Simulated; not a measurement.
# Nb6Sn2, PBEsol with spin-orbit coupling: a self-consistent calculation at fixed positions

Program: an electronic-structure code (development build), plane waves with its own PAW datasets. The cell matches entry 1538263 of the Crystallography Open Database, at 1.043 times its volume per atom.

## Input

Lengths are in Å, energies in eV and positions fractional. Keys for the starting density, mixing and convergence are left out.

```yaml
crystal:
  lattice:
    - [5.346829, 0.0, 0.0]
    - [0.0, 5.346829, 0.0]
    - [0.0, 0.0, 5.346829]
  atoms:
    - { symbol: Nb, position: [0.25, 0.0, 0.5] }
    - { symbol: Nb, position: [0.5, 0.75, 0.0] }
    - { symbol: Nb, position: [0.75, 0.0, 0.5] }
    - { symbol: Nb, position: [0.5, 0.25, 0.0] }
    - { symbol: Nb, position: [0.0, 0.5, 0.75] }
    - { symbol: Nb, position: [0.0, 0.5, 0.25] }
    - { symbol: Sn, position: [0.0, 0.0, 0.0] }
    - { symbol: Sn, position: [0.5, 0.5, 0.5] }
kpoints:
  mp_grid: { grid: [4, 4, 4], shift: [0.0, 0.0, 0.0] }
magnetization:
  noncollinear: true
  spin_orbit: true
scf:
  occupations: { method: methfessel_paxton, width: 0.0366 }
hamiltonian:
  pseudopotentials: { kind: paw_fr }
  xc: pbesol
basis:
  ecutwfc: 420
```

## Result

- Free energy: -38883.8956 eV per cell, -4860.4870 eV per atom (its zero depends on the PAW datasets)
- Energy extrapolated to zero smearing: -38883.8956 eV per cell
- Valence electrons: 106
- k-points at the start of the run: 10
- Spin: spinor wavefunctions, with every site's spin moment under 0.01 μB

Electrons near each atom are the smooth valence density's integral over a sphere (radii in Å: Nb 1.40, Sn 1.40). The spheres may overlap, only waves up to 11 Å⁻¹ are summed, and the values aren't ionic charges.

| Atom | Electrons |
|---|---|
| Nb 1 | 11.38 |
| Nb 2 | 11.38 |
| Nb 3 | 11.38 |
| Nb 4 | 11.38 |
| Nb 5 | 11.38 |
| Nb 6 | 11.38 |
| Sn 7 | 12.55 |
| Sn 8 | 12.55 |

Long-wave Fourier components of the smooth valence density, as its integral over the cell times exp(-iG·r), in electrons:

| h k l | d, Å | Re | Im |
|---|---|---|---|
| 0 1 1 | 3.781 | 2.48 | 0.00 |
| 0 1 -1 | 3.781 | 2.48 | 0.00 |
| 1 0 1 | 3.781 | 2.48 | 0.00 |
| 1 0 -1 | 3.781 | 2.48 | 0.00 |
| 1 1 0 | 3.781 | 2.48 | 0.00 |
| 1 -1 0 | 3.781 | 2.48 | 0.00 |
| 0 0 2 | 2.673 | 26.4 | 0.00 |
| 0 2 0 | 2.673 | 26.4 | 0.00 |
| 2 0 0 | 2.673 | 26.4 | 0.00 |
| 0 1 2 | 2.391 | 19.9 | 0.00 |
| 0 1 -2 | 2.391 | 19.9 | 0.00 |
| 0 2 1 | 2.391 | -19.9 | 0.00 |
| 0 2 -1 | 2.391 | -19.9 | 0.00 |
| 1 0 2 | 2.391 | -19.9 | 0.00 |

This state isn't known to be the ground state.
